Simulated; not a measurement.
# Hg2In4Se8, r2SCAN: a self-consistent calculation at fixed positions

Program: an electronic-structure code (development build), plane waves with its own PAW datasets. The cell is a known structure type with other elements put in, then strained and with its atoms displaced. It was generated, and needn't be a real material.

## Input

Lengths are in Å, energies in eV and positions fractional. Keys for the starting density, mixing and convergence are left out.

```yaml
crystal:
  lattice:
    - [0.038327, 5.464372, 5.416633]
    - [5.653412, -0.155153, 5.610114]
    - [5.678443, 5.682882, -0.180183]
  atoms:
    - { symbol: Hg, position: [0.986268, 0.995142, 0.009824] }
    - { symbol: Hg, position: [0.247741, 0.251624, 0.243495] }
    - { symbol: In, position: [0.616452, 0.605898, 0.62797] }
    - { symbol: In, position: [0.148063, 0.615337, 0.61032] }
    - { symbol: In, position: [0.624884, 0.620062, 0.130786] }
    - { symbol: In, position: [0.605513, 0.118703, 0.633068] }
    - { symbol: Se, position: [0.413625, 0.377466, 0.356378] }
    - { symbol: Se, position: [0.424822, 0.856812, 0.877995] }
    - { symbol: Se, position: [0.387451, 0.37676, 0.824351] }
    - { symbol: Se, position: [0.844317, 0.430175, 0.84868] }
    - { symbol: Se, position: [0.837292, 0.382596, 0.389778] }
    - { symbol: Se, position: [0.857884, 0.859913, 0.865957] }
    - { symbol: Se, position: [0.392711, 0.835081, 0.397867] }
    - { symbol: Se, position: [0.853148, 0.864198, 0.428716] }
kpoints:
  mp_grid: { grid: [3, 3, 3], shift: [0.0, 0.0, 0.0] }
magnetization:
  spin_polarized: false
scf:
  occupations: { method: cold, width: 0.0277 }
  lower_state_search: "off"
hamiltonian:
  pseudopotentials: { kind: paw }
  xc: r2scan
basis:
  ecutwfc: 500
```

## Result

- Free energy: -93934.1432 eV per cell, -6709.5817 eV per atom (its zero depends on the PAW datasets)
- Energy extrapolated to zero smearing: -93934.1433 eV per cell
- Valence electrons: 220
- k-points at the start of the run: 14
- Spin: not polarised

Electrons near each atom are the smooth valence density's integral over a sphere (radii in Å: Hg 1.40, In 1.40, Se 1.40). The spheres may overlap, only waves up to 11 Å⁻¹ are summed, and the values aren't ionic charges.

| Atom | Electrons |
|---|---|
| Hg 1 | 18.49 |
| Hg 2 | 18.54 |
| In 3 | 11.55 |
| In 4 | 11.45 |
| In 5 | 11.52 |
| In 6 | 11.54 |
| Se 7 | 15.19 |
| Se 8 | 15.17 |
| Se 9 | 15.22 |
| Se 10 | 15.12 |
| Se 11 | 15.16 |
| Se 12 | 15.12 |
| Se 13 | 15.15 |
| Se 14 | 15.10 |

Long-wave Fourier components of the smooth valence density, as the integral over the cell of the density times exp(-iG·r), in electrons:

| h k l | d, Å | Re | Im |
|---|---|---|---|
| 0 0 1 | 6.666 | -7.63 | 6.61 |
| 0 1 0 | 6.628 | -9.02 | 7.11 |
| 1 1 1 | 6.387 | -9.75 | -7.88 |
| 1 0 0 | 6.330 | -14.5 | 11.8 |
| 0 1 1 | 5.646 | -0.54 | 0.18 |
| 1 0 1 | 5.642 | -1.83 | -0.55 |
| 1 1 0 | 5.594 | 0.10 | 1.62 |
| 0 1 -1 | 4.111 | 34.5 | 1.67 |
| 1 1 2 | 4.014 | 33.3 | -5.29 |
| 1 2 1 | 3.980 | 32.0 | -1.33 |
| 1 -1 0 | 3.969 | 34.0 | -1.55 |
| 1 0 -1 | 3.968 | 32.7 | 1.48 |
| 2 1 1 | 3.847 | 33.0 | 9.85 |
| 1 0 2 | 3.474 | 21.0 | 20.7 |

This state isn't known to be the ground state.
